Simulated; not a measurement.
# V2P2Na2O10, r2SCAN: a self-consistent calculation at fixed positions

Program: an electronic-structure code (development build), plane waves with its own PAW datasets. The cell matches entry 1001468 of the Crystallography Open Database, at 1.014 times its volume per atom.

## Input

Lengths are in Å, energies in eV and positions fractional. Keys for the starting density, mixing and convergence are left out.

```yaml
crystal:
  lattice:
    - [6.560249, 0.0, 0.0]
    - [0.0, 8.504031, 0.0]
    - [-3.051155, 0.0, 6.473183]
  atoms:
    - { symbol: V, position: [0.7464, 0.2617, 0.0285] }
    - { symbol: V, position: [0.2536, 0.7617, 0.9715] }
    - { symbol: P, position: [0.2495, 0.4344, 0.2487] }
    - { symbol: P, position: [0.7505, 0.9344, 0.7513] }
    - { symbol: Na, position: [0.2473, 0.4129, 0.7167] }
    - { symbol: Na, position: [0.7527, 0.9129, 0.2833] }
    - { symbol: O, position: [0.7486, 0.1793, 0.7472] }
    - { symbol: O, position: [0.2514, 0.6793, 0.2528] }
    - { symbol: O, position: [0.8479, 0.0392, 0.1301] }
    - { symbol: O, position: [0.1521, 0.5392, 0.8699] }
    - { symbol: O, position: [0.0612, 0.3282, 0.0919] }
    - { symbol: O, position: [0.9388, 0.8282, 0.9081] }
    - { symbol: O, position: [0.6439, 0.463, 0.8664] }
    - { symbol: O, position: [0.3561, 0.963, 0.1336] }
    - { symbol: O, position: [0.4282, 0.1793, 0.8994] }
    - { symbol: O, position: [0.5718, 0.6793, 0.1006] }
kpoints:
  mp_grid: { grid: [3, 2, 3], shift: [0.5, 0.0, 0.0] }
magnetization:
  spin_polarized: false
scf:
  occupations: { method: gaussian, width: 0.013 }
  lower_state_search: "off"
hamiltonian:
  pseudopotentials: { kind: paw }
  xc: r2scan
basis:
  ecutwfc: 500
```

## Result

- Free energy: -15997.9167 eV per cell, -999.8698 eV per atom (its zero depends on the PAW datasets)
- Energy extrapolated to zero smearing: -15997.9144 eV per cell
- Valence electrons: 114
- k-points at the start of the run: 10
- Spin: not polarised

Electrons near each atom are the smooth valence density's integral over a sphere (radii in Å: V 1.40, P 1.39, Na 1.40, O 0.95). The spheres may overlap, only waves up to 11 Å⁻¹ are summed, and the values aren't ionic charges.

| Atom | Electrons |
|---|---|
| V 1 | 12.18 |
| V 2 | 12.18 |
| P 3 | 5.13 |
| P 4 | 5.13 |
| Na 5 | 8.76 |
| Na 6 | 8.76 |
| O 7 | 5.42 |
| O 8 | 5.42 |
| O 9 | 5.52 |
| O 10 | 5.52 |
| O 11 | 5.79 |
| O 12 | 5.79 |
| O 13 | 5.37 |
| O 14 | 5.37 |
| O 15 | 5.37 |
| O 16 | 5.37 |

Long-wave Fourier components of the smooth valence density, as the integral over the cell of the density times exp(-iG·r), in electrons:

| h k l | d, Å | Re | Im |
|---|---|---|---|
| 0 0 1 | 6.473 | 53.3 | 0.00 |
| 1 0 0 | 5.934 | -0.82 | 0.00 |
| 1 0 -1 | 5.767 | -1.82 | 0.00 |
| 0 1 1 | 5.151 | 12.4 | -12.8 |
| 0 1 -1 | 5.151 | -12.4 | 12.8 |
| 1 1 0 | 4.866 | 16.2 | 22.1 |
| 1 -1 0 | 4.866 | -16.2 | 22.1 |
| 1 1 -1 | 4.773 | 30.1 | -3.99 |
| 1 -1 -1 | 4.773 | -30.1 | -3.99 |
| 0 2 0 | 4.252 | -9.11 | 11.6 |
| 1 0 1 | 3.665 | 3.50 | 0.00 |
| 0 2 1 | 3.554 | -16.4 | 0.46 |
| 0 2 -1 | 3.554 | -16.4 | 0.46 |
| 1 0 -2 | 3.547 | -1.67 | 0.00 |

This state isn't known to be the ground state.
